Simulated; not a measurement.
# Cs2W4Ag2, PBE: a self-consistent calculation at fixed positions

Program: an electronic-structure code (development build), plane waves with its own PAW datasets. The cell is a known structure type with other elements put in, at an estimated volume. It was generated, and needn't be a real material.

## Input

Lengths are in Å, energies in eV and positions fractional. Keys for the starting density, mixing and convergence are left out.

```yaml
crystal:
  lattice:
    - [4.118043, 0.0, 0.0]
    - [2.059021, -9.038584, 0.0]
    - [0.0, 0.0, -5.352816]
  atoms:
    - { symbol: Cs, position: [0.583, 0.834, 0.75] }
    - { symbol: Cs, position: [0.417, 0.166, 0.25] }
    - { symbol: W, position: [0.2199, 0.5602, 0.75] }
    - { symbol: W, position: [0.7801, 0.4398, 0.25] }
    - { symbol: Ag, position: [0.8001, 0.3998, 0.75] }
    - { symbol: Ag, position: [0.1999, 0.6002, 0.25] }
    - { symbol: W, position: [0.9295, 0.141, 0.75] }
    - { symbol: W, position: [0.0705, 0.859, 0.25] }
kpoints:
  mp_grid: { grid: [5, 2, 4], shift: [0.5, 0.5, 0.0] }
magnetization:
  spin_polarized: false
scf:
  occupations: { method: fermi_dirac }
  lower_state_search: "off"
hamiltonian:
  pseudopotentials: { kind: paw }
  xc: pbe
basis:
  ecutwfc: 420
```

## Result

- Free energy: -68038.8942 eV per cell, -8504.8618 eV per atom (its zero depends on the PAW datasets)
- Energy extrapolated to zero smearing: -68038.6622 eV per cell
- Valence electrons: 112
- k-points at the start of the run: 15
- Spin: not polarised

Electrons near each atom are the smooth valence density's integral over a sphere (radii in Å: Cs 1.40, W 1.40, Ag 1.40). The spheres may overlap, only waves up to 11 Å⁻¹ are summed, and the values aren't ionic charges.

| Atom | Electrons |
|---|---|
| Cs 1 | 6.74 |
| Cs 2 | 6.74 |
| W 3 | 12.21 |
| W 4 | 12.21 |
| Ag 5 | 18.67 |
| Ag 6 | 18.67 |
| W 7 | 12.13 |
| W 8 | 12.13 |

Long-wave Fourier components of the smooth valence density, as its integral over the cell times exp(-iG·r), in electrons:

| h k l | d, Å | Re | Im |
|---|---|---|---|
| 0 1 0 | 9.039 | -29.0 | 0.00 |
| 0 1 1 | 4.606 | 17.7 | 0.00 |
| 0 1 -1 | 4.606 | -17.7 | 0.00 |
| 0 2 0 | 4.519 | 15.1 | 0.00 |
| 1 0 0 | 4.015 | 21.8 | 0.00 |
| 1 1 0 | 4.015 | 21.8 | 0.00 |
| 0 2 1 | 3.453 | -4.96 | 0.00 |
| 0 2 -1 | 3.453 | 4.96 | 0.00 |
| 1 2 0 | 3.400 | -27.0 | 0.00 |
| 1 -1 0 | 3.400 | -27.0 | 0.00 |
| 1 0 1 | 3.212 | -19.6 | 0.00 |
| 1 0 -1 | 3.212 | 19.6 | 0.00 |
| 1 1 1 | 3.212 | 19.6 | 0.00 |
| 1 1 -1 | 3.212 | -19.6 | 0.00 |

This state isn't known to be the ground state.
